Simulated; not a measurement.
# Ho6Ge6Co4, LDA: a self-consistent calculation at fixed positions

Program: an electronic-structure code (development build), plane waves with its own PAW datasets. The cell is a known structure type with other elements put in, at an estimated volume. It was generated, and needn't be a real material.

## Input

Lengths are in Å, energies in eV and positions fractional. Keys for the starting density, mixing and convergence are left out.

```yaml
crystal:
  lattice:
    - [4.249106, 0.0, 0.0]
    - [2.124553, -5.173323, 0.0]
    - [0.0, 0.0, -13.798654]
  atoms:
    - { symbol: Ho, position: [0.141, 0.718, 0.75] }
    - { symbol: Ho, position: [0.859, 0.282, 0.25] }
    - { symbol: Ge, position: [0.85, 0.3, 0.75] }
    - { symbol: Ge, position: [0.15, 0.7, 0.25] }
    - { symbol: Ge, position: [0.1203, 0.7594, 0.9596] }
    - { symbol: Ge, position: [0.8797, 0.2406, 0.4596] }
    - { symbol: Ge, position: [0.8797, 0.2406, 0.0404] }
    - { symbol: Ge, position: [0.1203, 0.7594, 0.5404] }
    - { symbol: Ho, position: [0.417, 0.166, 0.8895] }
    - { symbol: Ho, position: [0.583, 0.834, 0.3895] }
    - { symbol: Ho, position: [0.583, 0.834, 0.1105] }
    - { symbol: Ho, position: [0.417, 0.166, 0.6105] }
    - { symbol: Co, position: [0.7099, 0.5802, 0.9055] }
    - { symbol: Co, position: [0.2901, 0.4198, 0.4055] }
    - { symbol: Co, position: [0.2901, 0.4198, 0.0945] }
    - { symbol: Co, position: [0.7099, 0.5802, 0.5945] }
kpoints:
  mp_grid: { grid: [5, 4, 2], shift: [0.5, 0.0, 0.5] }
magnetization:
  spin_polarized: false
scf:
  occupations: { method: gaussian, width: 0.0629 }
  lower_state_search: "off"
hamiltonian:
  pseudopotentials: { kind: paw }
  xc: lda
basis:
  ecutwfc: 420
```

## Result

- Free energy: -112139.7117 eV per cell, -7008.7320 eV per atom (its zero depends on the PAW datasets)
- Energy extrapolated to zero smearing: -112139.4353 eV per cell
- Valence electrons: 278
- k-points at the start of the run: 11
- Spin: not polarised

Electrons near each atom are the smooth valence density's integral over a sphere (radii in Å: Ho 1.40, Ge 1.40, Co 1.39). The spheres may overlap, only waves up to 11 Å⁻¹ are summed, and the values aren't ionic charges.

| Atom | Electrons |
|---|---|
| Ho 1 | 19.02 |
| Ho 2 | 19.02 |
| Ge 3 | 13.14 |
| Ge 4 | 13.14 |
| Ge 5 | 13.17 |
| Ge 6 | 13.17 |
| Ge 7 | 13.17 |
| Ge 8 | 13.17 |
| Ho 9 | 19.03 |
| Ho 10 | 19.03 |
| Ho 11 | 19.03 |
| Ho 12 | 19.03 |
| Co 13 | 16.75 |
| Co 14 | 16.75 |
| Co 15 | 16.75 |
| Co 16 | 16.75 |

Long-wave Fourier components of the smooth valence density, as its integral over the cell times exp(-iG·r), in electrons:

| h k l | d, Å | Re | Im |
|---|---|---|---|
| 0 0 2 | 6.899 | 18.9 | 0.00 |
| 0 1 0 | 5.173 | -29.7 | 0.00 |
| 0 1 1 | 4.844 | -1.10 | 0.00 |
| 0 1 -1 | 4.844 | 1.10 | 0.00 |
| 0 1 2 | 4.139 | 2.97 | 0.00 |
| 0 1 -2 | 4.139 | 2.97 | 0.00 |
| 1 0 0 | 3.931 | -3.82 | 0.00 |
| 1 1 0 | 3.931 | -3.82 | 0.00 |
| 1 0 1 | 3.780 | 3.48 | 0.00 |
| 1 0 -1 | 3.780 | -3.48 | 0.00 |
| 1 1 1 | 3.780 | -3.48 | 0.00 |
| 1 1 -1 | 3.780 | 3.48 | 0.00 |
| 0 0 4 | 3.450 | -21.8 | 0.00 |
| 0 1 3 | 3.437 | -0.61 | 0.00 |

This state isn't known to be the ground state.
